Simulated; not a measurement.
# S2CrK, PBE0: a self-consistent calculation at fixed positions

Program: an electronic-structure code (development build), plane waves with its own PAW datasets. The cell is a known structure type with other elements put in, then strained and with its atoms displaced. It was generated, and needn't be a real material.

## Input

Lengths are in Å, energies in eV and positions fractional. Keys for the starting density, mixing and convergence are left out.

```yaml
crystal:
  lattice:
    - [0.005644, 3.734393, -0.015985]
    - [3.242954, -1.862308, 0.00564]
    - [-1.072266, 1.896656, -7.265711]
  atoms:
    - { symbol: S, position: [0.804423, 0.735428, 0.178858], spin: 0.0 }
    - { symbol: S, position: [0.227407, 0.246013, 0.758269], spin: 0.0 }
    - { symbol: Cr, position: [0.510067, 0.923655, 0.982482], spin: 3.0 }
    - { symbol: K, position: [0.034332, 0.46363, 0.49086], spin: 0.0 }
kpoints:
  mp_grid: { grid: [6, 6, 3], shift: [0, 0, 0] }
magnetization:
  spin_polarized: true
scf:
  occupations: { method: fermi_dirac }
hamiltonian:
  pseudopotentials: { kind: paw }
  xc: pbe0
basis:
  ecutwfc: 420
```

## Result

- Free energy: -6724.9976 eV per cell, -1681.2494 eV per atom (its zero depends on the PAW datasets)
- Energy extrapolated to zero smearing: -6724.9976 eV per cell
- Valence electrons: 35
- k-points at the start of the run: 56
- Spin: collinear
- Total spin moment of the cell: about 3.0 μB

Electrons near each atom are the smooth valence density's integral over a sphere (radii in Å: S 1.32, Cr 1.40, K 1.40). The spheres may overlap, only waves up to 11 Å⁻¹ are summed, and the values aren't ionic charges. The spin moments are the program's own, from other spheres that don't overlap.

| Atom | Electrons | Spin moment, μB |
|---|---|---|
| S 1 | 5.32 | -0.16 |
| S 2 | 5.32 | -0.16 |
| Cr 3 | 12.78 | 3.06 |
| K 4 | 7.93 | -0.01 |

Long-wave Fourier components of the smooth valence density, as its integral over the cell times exp(-iG·r), in electrons:

| h k l | d, Å | Re | Im |
|---|---|---|---|
| 0 0 1 | 7.258 | 7.42 | 1.50 |
| 0 0 2 | 3.629 | 10.1 | 0.53 |
| 0 1 0 | 3.211 | 3.10 | 3.20 |
| 1 0 0 | 3.202 | -2.94 | -0.69 |
| 1 -1 1 | 3.201 | -3.90 | 2.00 |
| 1 0 1 | 3.113 | -8.97 | 0.94 |
| 0 1 -1 | 3.109 | 8.49 | 5.12 |
| 1 -1 0 | 3.093 | -7.44 | 6.29 |
| 0 1 1 | 2.790 | 16.1 | 7.38 |
| 1 -1 2 | 2.788 | -17.2 | 3.28 |
| 1 0 -1 | 2.775 | -17.0 | 3.96 |
| 1 0 2 | 2.610 | -2.99 | -1.44 |
| 0 1 -2 | 2.600 | 2.10 | 2.32 |
| 1 -1 -1 | 2.588 | -0.99 | 2.34 |

This state isn't known to be the ground state. A hybrid can settle in a wrong state on a partly filled d or f shell, so these values are doubtful.
